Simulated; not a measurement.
# Pt2Ru4F2, PBE with spin-orbit coupling: a self-consistent calculation at fixed positions

Program: an electronic-structure code (development build), plane waves with its own PAW datasets. The cell is a known structure type with other elements put in, at an estimated volume. It was generated, and needn't be a real material.

## Input

Lengths are in Å, energies in eV and positions fractional. Keys for the starting density, mixing and convergence are left out.

```yaml
crystal:
  lattice:
    - [0.0, 4.244055, 0.0]
    - [4.244055, 0.0, 0.0]
    - [2.122028, 2.122028, -5.090636]
  atoms:
    - { symbol: Pt, position: [0.5, 0.5, 0.0] }
    - { symbol: Pt, position: [0.25, 0.75, 0.5] }
    - { symbol: Ru, position: [0.1595, 0.1595, 0.681], spin: 2, spin_axis: [0.3591, 0.3591, -0.86145] }
    - { symbol: Ru, position: [0.9095, 0.4095, 0.181], spin: 2, spin_axis: [0.3591, 0.3591, -0.86145] }
    - { symbol: Ru, position: [0.5905, 0.0905, 0.819], spin: 2, spin_axis: [0.3591, 0.3591, -0.86145] }
    - { symbol: Ru, position: [0.8405, 0.8405, 0.319], spin: 2, spin_axis: [0.3591, 0.3591, -0.86145] }
    - { symbol: F, position: [0.0, 0.0, 0.0] }
    - { symbol: F, position: [0.75, 0.25, 0.5] }
kpoints:
  mp_grid: { grid: [5, 5, 4], shift: [0.5, 0.5, 0.5] }
magnetization:
  noncollinear: true
  spin_orbit: true
scf:
  occupations: { method: methfessel_paxton, width: 0.0234 }
hamiltonian:
  pseudopotentials: { kind: paw_fr }
  xc: pbe
basis:
  ecutwfc: 420
```

## Result

- Free energy: -50225.2163 eV per cell, -6278.1520 eV per atom (its zero depends on the PAW datasets)
- Energy extrapolated to zero smearing: -50225.2163 eV per cell
- Valence electrons: 114
- k-points at the start of the run: 30
- Spin: spinor wavefunctions, with every site's spin moment under 0.01 μB

Electrons near each atom are the smooth valence density's integral over a sphere (radii in Å: Pt 1.40, Ru 1.40, F 0.96). The spheres may overlap, only waves up to 11 Å⁻¹ are summed, and the values aren't ionic charges.

| Atom | Electrons |
|---|---|
| Pt 1 | 17.73 |
| Pt 2 | 17.73 |
| Ru 3 | 17.24 |
| Ru 4 | 17.24 |
| Ru 5 | 17.24 |
| Ru 6 | 17.24 |
| F 7 | 7.48 |
| F 8 | 7.48 |

Long-wave Fourier components of the smooth valence density, as its integral over the cell times exp(-iG·r), in electrons:

| h k l | d, Å | Re | Im |
|---|---|---|---|
| 0 1 1 | 3.917 | 5.27 | 5.27 |
| 1 0 1 | 3.917 | 5.27 | -5.27 |
| 0 1 0 | 3.917 | 5.27 | -5.27 |
| 1 0 0 | 3.917 | 5.27 | 5.27 |
| 0 1 2 | 2.651 | -21.7 | 21.7 |
| 1 0 2 | 2.651 | -21.7 | -21.7 |
| 0 1 -1 | 2.651 | -21.7 | -21.7 |
| 1 0 -1 | 2.651 | -21.7 | 21.7 |
| 1 1 2 | 2.585 | 14.3 | 0.00 |
| 1 -1 1 | 2.585 | 14.3 | 0.00 |
| 1 -1 -1 | 2.585 | 14.3 | 0.00 |
| 1 1 0 | 2.585 | 14.3 | 0.00 |
| 0 0 2 | 2.545 | 6.14 | 0.00 |
| 0 2 1 | 2.122 | 47.8 | 0.00 |

This state isn't known to be the ground state.
